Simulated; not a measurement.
# Bi4MnS7, PBEsol: a self-consistent calculation at fixed positions

Program: an electronic-structure code (development build), plane waves with its own PAW datasets. The cell is strained, with displaced atoms. It was generated, and needn't be a real material.

## Input

Lengths are in Å, energies in eV and positions fractional. Keys for the starting density, mixing and convergence are left out.

```yaml
crystal:
  lattice:
    - [-0.022277, 3.965291, 0.010489]
    - [6.56624, -2.018884, 0.007275]
    - [3.036316, -0.047135, -11.543114]
  atoms:
    - { symbol: Bi, position: [0.109594, 0.260917, 0.074438] }
    - { symbol: Bi, position: [0.866209, 0.758869, 0.924631] }
    - { symbol: Bi, position: [0.305238, 0.63586, 0.338367] }
    - { symbol: Bi, position: [0.642538, 0.355257, 0.668558] }
    - { symbol: Mn, position: [0.027237, 0.005417, 0.506468] }
    - { symbol: S, position: [0.972242, 0.939616, 0.294619] }
    - { symbol: S, position: [0.061013, 0.074597, 0.692188] }
    - { symbol: S, position: [0.250713, 0.509656, 0.86142] }
    - { symbol: S, position: [0.768144, 0.477539, 0.145109] }
    - { symbol: S, position: [0.3453, 0.70106, 0.554445] }
    - { symbol: S, position: [0.641258, 0.306907, 0.453528] }
    - { symbol: S, position: [0.490171, 0.006984, 0.003462] }
kpoints:
  mp_grid: { grid: [5, 3, 2], shift: [0.5, 0.5, 0.0] }
magnetization:
  spin_polarized: false
scf:
  occupations: { method: fermi_dirac, width: 0.0776 }
  lower_state_search: "off"
hamiltonian:
  pseudopotentials: { kind: paw }
  xc: pbesol
basis:
  ecutwfc: 420
```

## Result

- Free energy: -59032.7035 eV per cell, -4919.3920 eV per atom (its zero depends on the PAW datasets)
- Energy extrapolated to zero smearing: -59032.5912 eV per cell
- Valence electrons: 117
- k-points at the start of the run: 16
- Spin: not polarised

Electrons near each atom are the smooth valence density's integral over a sphere (radii in Å: Bi 1.40, Mn 1.40, S 1.32). The spheres may overlap, only waves up to 11 Å⁻¹ are summed, and the values aren't ionic charges.

| Atom | Electrons |
|---|---|
| Bi 1 | 12.71 |
| Bi 2 | 12.62 |
| Bi 3 | 12.60 |
| Bi 4 | 12.69 |
| Mn 5 | 14.02 |
| S 6 | 5.18 |
| S 7 | 5.32 |
| S 8 | 5.23 |
| S 9 | 5.25 |
| S 10 | 5.15 |
| S 11 | 5.18 |
| S 12 | 5.21 |

Long-wave Fourier components of the smooth valence density, as its integral over the cell times exp(-iG·r), in electrons:

| h k l | d, Å | Re | Im |
|---|---|---|---|
| 0 0 1 | 11.549 | -5.23 | 0.82 |
| 0 1 0 | 6.342 | -1.57 | -1.84 |
| 0 1 1 | 6.267 | -1.11 | 1.30 |
| 0 0 2 | 5.774 | 18.8 | -1.66 |
| 0 1 -1 | 5.048 | -11.5 | -0.98 |
| 0 1 2 | 4.935 | -14.5 | -1.24 |
| 0 0 3 | 3.850 | 9.70 | 1.44 |
| 0 1 -2 | 3.817 | 42.6 | 1.32 |
| 1 -1 0 | 3.795 | 16.1 | -1.73 |
| 1 0 0 | 3.774 | 15.4 | -3.64 |
| 0 1 3 | 3.736 | -32.8 | 3.43 |
| 1 -1 -1 | 3.695 | -12.3 | -0.15 |
| 1 0 1 | 3.664 | -6.96 | 1.11 |
| 1 -1 1 | 3.522 | 13.4 | 6.97 |

This state isn't known to be the ground state.
